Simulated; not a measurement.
# CaAu2Ge2, PBE: a self-consistent calculation at fixed positions

Program: an electronic-structure code (development build), plane waves with its own PAW datasets. The cell is strained, with displaced atoms. It was generated, and needn't be a real material.

## Input

Lengths are in Å, energies in eV and positions fractional. Keys for the starting density, mixing and convergence are left out.

```yaml
crystal:
  lattice:
    - [-0.003645, 4.427889, 0.040054]
    - [4.445902, -0.003645, -0.023302]
    - [2.248033, 2.165875, -5.093215]
  atoms:
    - { symbol: Ca, position: [0.072229, 0.077602, 0.938901] }
    - { symbol: Au, position: [0.735087, 0.215135, 0.55114] }
    - { symbol: Au, position: [0.216947, 0.765999, 0.470398] }
    - { symbol: Ge, position: [0.3533, 0.385723, 0.267126] }
    - { symbol: Ge, position: [0.624278, 0.634614, 0.740783] }
kpoints:
  mp_grid: { grid: [5, 5, 4], shift: [0.5, 0.5, 0.5] }
magnetization:
  spin_polarized: false
scf:
  occupations: { method: fermi_dirac, width: 0.0372 }
  lower_state_search: "off"
hamiltonian:
  pseudopotentials: { kind: paw }
  xc: pbe
basis:
  ecutwfc: 420
```

## Result

- Free energy: -36706.7968 eV per cell, -7341.3594 eV per atom (its zero depends on the PAW datasets)
- Energy extrapolated to zero smearing: -36706.7925 eV per cell
- Valence electrons: 76
- k-points at the start of the run: 50
- Spin: not polarised

Electrons near each atom are the smooth valence density's integral over a sphere (radii in Å: Ca 1.40, Au 1.40, Ge 1.40). The spheres may overlap, only waves up to 11 Å⁻¹ are summed, and the values aren't ionic charges.

| Atom | Electrons |
|---|---|
| Ca 1 | 8.44 |
| Au 2 | 18.12 |
| Au 3 | 18.09 |
| Ge 4 | 13.13 |
| Ge 5 | 13.26 |

Long-wave Fourier components of the smooth valence density, as its integral over the cell times exp(-iG·r), in electrons:

| h k l | d, Å | Re | Im |
|---|---|---|---|
| 0 0 1 | 5.101 | -25.4 | 5.07 |
| 0 1 1 | 4.091 | -4.73 | 0.53 |
| 1 0 0 | 4.088 | -6.92 | -3.89 |
| 0 1 0 | 4.060 | -5.14 | -1.99 |
| 1 0 1 | 4.035 | -17.4 | -1.93 |
| 1 -1 0 | 3.139 | 1.68 | 0.67 |
| 1 1 1 | 3.135 | 0.87 | -6.88 |
| 1 0 -1 | 2.721 | 22.0 | -1.51 |
| 0 1 2 | 2.715 | 12.4 | 0.31 |
| 1 -1 -1 | 2.698 | 22.9 | 1.15 |
| 0 1 -1 | 2.687 | 8.52 | -5.51 |
| 1 1 0 | 2.677 | 22.2 | 0.29 |
| 1 0 2 | 2.674 | 29.8 | 2.01 |
| 1 1 2 | 2.664 | 22.2 | 0.66 |

This state isn't known to be the ground state.
